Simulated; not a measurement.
# CaSnB2O6, r2SCAN: a self-consistent calculation at fixed positions

Program: an electronic-structure code (development build), plane waves with its own PAW datasets. The cell matches entry 9009324 of the Crystallography Open Database, at 1.027 times its volume per atom.

## Input

Lengths are in Å, energies in eV and positions fractional. Keys for the starting density, mixing and convergence are left out.

```yaml
crystal:
  lattice:
    - [2.450865, 4.245022, 0.0]
    - [-2.450865, 4.245022, 0.0]
    - [-2.450865, 1.415004, 5.40825]
  atoms:
    - { symbol: Ca, position: [0.0, 0.0, 0.0] }
    - { symbol: Sn, position: [0.5, 0.0, 0.5] }
    - { symbol: B, position: [0.2395, 0.521, 0.7185] }
    - { symbol: B, position: [0.7605, 0.479, 0.2815] }
    - { symbol: O, position: [0.508, 0.219, 0.7251] }
    - { symbol: O, position: [0.273, 0.7829, 0.7251] }
    - { symbol: O, position: [0.9441, 0.5479, 0.7251] }
    - { symbol: O, position: [0.492, 0.781, 0.2749] }
    - { symbol: O, position: [0.727, 0.2171, 0.2749] }
    - { symbol: O, position: [0.0559, 0.4521, 0.2749] }
kpoints:
  mp_grid: { grid: [5, 5, 4], shift: [0.0, 0.5, 0.5] }
magnetization:
  spin_polarized: false
scf:
  occupations: { method: fermi_dirac }
  lower_state_search: "off"
hamiltonian:
  pseudopotentials: { kind: paw }
  xc: r2scan
basis:
  ecutwfc: 500
```

## Result

- Free energy: -11595.5999 eV per cell, -1159.5600 eV per atom (its zero depends on the PAW datasets)
- Energy extrapolated to zero smearing: -11595.5999 eV per cell
- Valence electrons: 66
- k-points at the start of the run: 50
- Spin: not polarised

Electrons near each atom are the smooth valence density's integral over a sphere (radii in Å: Ca 1.40, Sn 1.40, B 1.15, O 0.95). The spheres may overlap, only waves up to 11 Å⁻¹ are summed, and the values aren't ionic charges.

| Atom | Electrons |
|---|---|
| Ca 1 | 8.46 |
| Sn 2 | 12.59 |
| B 3 | 5.15 |
| B 4 | 5.15 |
| O 5 | 5.92 |
| O 6 | 5.92 |
| O 7 | 5.92 |
| O 8 | 5.92 |
| O 9 | 5.92 |
| O 10 | 5.92 |

Long-wave Fourier components of the smooth valence density, as its integral over the cell times exp(-iG·r), in electrons:

| h k l | d, Å | Re | Im |
|---|---|---|---|
| 0 0 1 | 5.408 | -9.38 | 0.00 |
| 0 1 1 | 4.107 | -4.82 | 0.00 |
| 1 1 0 | 4.107 | -4.82 | 0.00 |
| 1 0 0 | 4.107 | -4.82 | 0.00 |
| 0 1 0 | 3.761 | 7.30 | 0.00 |
| 1 1 1 | 3.761 | 7.30 | 0.00 |
| 1 0 -1 | 3.761 | 7.30 | 0.00 |
| 0 1 2 | 2.933 | 21.0 | 0.00 |
| 1 0 1 | 2.933 | 21.0 | 0.00 |
| 1 1 -1 | 2.933 | 21.0 | 0.00 |
| 0 0 2 | 2.704 | -13.5 | 0.00 |
| 0 1 -1 | 2.578 | 1.50 | 0.00 |
| 1 0 -2 | 2.578 | 1.50 | 0.00 |
| 1 1 2 | 2.578 | 1.50 | 0.00 |

This state isn't known to be the ground state.
